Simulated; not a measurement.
# F6NaNRb2, PBE: a self-consistent calculation at fixed positions

Program: an electronic-structure code (development build), plane waves with its own PAW datasets. The cell is a known structure type with other elements put in, then strained and with its atoms displaced. It was generated, and needn't be a real material.

## Input

Lengths are in Å, energies in eV and positions fractional. Keys for the starting density, mixing and convergence are left out.

```yaml
crystal:
  lattice:
    - [0.051428, 4.319754, 4.253996]
    - [4.325125, 0.034853, 4.270571]
    - [4.32022, 4.331423, 0.039759]
  atoms:
    - { symbol: F, position: [0.758962, 0.227117, 0.230814] }
    - { symbol: F, position: [0.2286, 0.743078, 0.266488] }
    - { symbol: F, position: [0.232073, 0.768675, 0.782619] }
    - { symbol: F, position: [0.765745, 0.236352, 0.761947] }
    - { symbol: F, position: [0.19258, 0.225444, 0.789927] }
    - { symbol: F, position: [0.795895, 0.719289, 0.271624] }
    - { symbol: Na, position: [0.448446, 0.51942, 0.490319] }
    - { symbol: "N", position: [0.994108, 0.979065, 0.002145] }
    - { symbol: Rb, position: [0.251847, 0.263903, 0.2092] }
    - { symbol: Rb, position: [0.755661, 0.750736, 0.746808] }
kpoints:
  mp_grid: { grid: [4, 4, 4], shift: [0.5, 0.5, 0.0] }
magnetization:
  spin_polarized: false
scf:
  occupations: { method: fermi_dirac }
  lower_state_search: "off"
hamiltonian:
  pseudopotentials: { kind: paw }
  xc: pbe
basis:
  ecutwfc: 420
```

## Result

- Free energy: -13253.3105 eV per cell, -1325.3311 eV per atom (its zero depends on the PAW datasets)
- Energy extrapolated to zero smearing: -13253.3103 eV per cell
- Valence electrons: 74
- k-points at the start of the run: 32
- Spin: not polarised

Electrons near each atom are the smooth valence density's integral over a sphere (radii in Å: F 0.96, Na 1.40, N 1.02, Rb 1.40). The spheres may overlap, only waves up to 11 Å⁻¹ are summed, and the values aren't ionic charges.

| Atom | Electrons |
|---|---|
| F 1 | 6.58 |
| F 2 | 6.62 |
| F 3 | 6.58 |
| F 4 | 6.55 |
| F 5 | 6.58 |
| F 6 | 6.57 |
| Na 7 | 8.59 |
| N 8 | 3.91 |
| Rb 9 | 7.47 |
| Rb 10 | 7.46 |

Long-wave Fourier components of the smooth valence density, as its integral over the cell times exp(-iG·r), in electrons:

| h k l | d, Å | Re | Im |
|---|---|---|---|
| 1 1 1 | 4.993 | 2.25 | -1.54 |
| 0 1 0 | 4.940 | -2.57 | 1.47 |
| 0 0 1 | 4.931 | 0.38 | -0.69 |
| 1 0 0 | 4.914 | 3.52 | -2.06 |
| 1 0 1 | 4.308 | 10.9 | 0.38 |
| 0 1 1 | 4.296 | 12.4 | -1.33 |
| 1 1 0 | 4.242 | 12.4 | 1.99 |
| 1 1 2 | 3.059 | 6.83 | 3.87 |
| 1 2 1 | 3.039 | 7.98 | 0.43 |
| 2 1 1 | 3.031 | 7.67 | 4.36 |
| 1 -1 0 | 3.026 | 5.94 | 1.75 |
| 0 1 -1 | 3.015 | 7.41 | -7.35 |
| 1 0 -1 | 2.999 | 7.85 | -1.32 |
| 2 1 2 | 2.608 | 4.82 | -3.64 |

This state isn't known to be the ground state.
